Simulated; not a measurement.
# Co2SB4, r2SCAN with spin-orbit coupling: a self-consistent calculation at fixed positions

Program: an electronic-structure code (development build), plane waves with its own PAW datasets. The cell is a known structure type with other elements put in, then strained and with its atoms displaced. It was generated, and needn't be a real material.

## Input

Lengths are in Å, energies in eV and positions fractional. Keys for the starting density, mixing and convergence are left out.

```yaml
crystal:
  lattice:
    - [-0.001865, 0.022816, 3.147545]
    - [3.222826, 0.019683, -0.001903]
    - [1.652524, 6.696894, -1.527209]
  atoms:
    - { symbol: Co, position: [0.17728, 0.820349, 0.361011], spin: 3, spin_axis: [-0.06282, 0.95602, 0.2865] }
    - { symbol: Co, position: [0.823205, 0.176454, 0.63848], spin: 3, spin_axis: [-0.06282, 0.95602, 0.2865] }
    - { symbol: S, position: [0.494498, 0.996276, 0.001261] }
    - { symbol: B, position: [0.375999, 0.616659, 0.748577] }
    - { symbol: B, position: [0.620864, 0.381567, 0.244062] }
    - { symbol: B, position: [0.935644, 0.547272, 0.888281] }
    - { symbol: B, position: [0.067768, 0.428365, 0.116718] }
kpoints:
  mp_grid: { grid: [6, 6, 3], shift: [0.0, 0.5, 0.0] }
magnetization:
  noncollinear: true
  spin_orbit: true
scf:
  occupations: { method: fermi_dirac, width: 0.0624 }
hamiltonian:
  pseudopotentials: { kind: paw_fr }
  xc: r2scan
basis:
  ecutwfc: 500
```

## Result

- Free energy: -11785.3420 eV per cell, -1683.6203 eV per atom (its zero depends on the PAW datasets)
- Energy extrapolated to zero smearing: -11785.3281 eV per cell
- Valence electrons: 52
- k-points at the start of the run: 108
- Spin: spinor wavefunctions
- Total spin moment of the cell: about (-0.2, 3.1, 0.9) μB

Electrons near each atom are the smooth valence density's integral over a sphere (radii in Å: Co 1.39, S 1.32, B 1.15). The spheres may overlap, only waves up to 11 Å⁻¹ are summed, and the values aren't ionic charges. The spin moments are the program's own, under a smooth weight round each atom that overlaps its neighbours', so an atom can show some of a neighbour's spin and they needn't add up to the total.

| Atom | Electrons | Spin moment (x, y, z), μB |
|---|---|---|
| Co 1 | 16.47 | -0.10, 1.54, 0.46 |
| Co 2 | 16.46 | -0.10, 1.54, 0.46 |
| S 3 | 5.48 | 0.00, 0.05, 0.02 |
| B 4 | 2.92 | 0.00, 0.01, 0.00 |
| B 5 | 2.98 | 0.00, 0.01, 0.00 |
| B 6 | 3.42 | 0.00, -0.01, 0.00 |
| B 7 | 3.49 | 0.00, 0.00, 0.00 |

Long-wave Fourier components of the smooth valence density, as its integral over the cell times exp(-iG·r), in electrons:

| h k l | d, Å | Re | Im |
|---|---|---|---|
| 0 0 1 | 6.698 | -11.5 | -0.13 |
| 0 0 2 | 3.349 | -4.24 | -0.23 |
| 0 1 1 | 3.142 | 8.32 | -0.06 |
| 0 1 0 | 3.125 | 8.95 | -0.06 |
| 1 0 0 | 3.074 | 9.31 | -0.16 |
| 1 0 -1 | 3.054 | 8.41 | -0.10 |
| 0 1 2 | 2.628 | -20.1 | -0.22 |
| 0 1 -1 | 2.598 | -20.3 | -0.27 |
| 1 0 1 | 2.590 | -22.0 | -0.04 |
| 1 0 -2 | 2.555 | -21.3 | -0.01 |
| 1 -1 -1 | 2.253 | 19.5 | -0.21 |
| 1 1 0 | 2.250 | 19.5 | 0.02 |
| 0 0 3 | 2.232 | 18.5 | 0.09 |
| 1 1 1 | 2.145 | -15.0 | -0.24 |

This state isn't known to be the ground state.
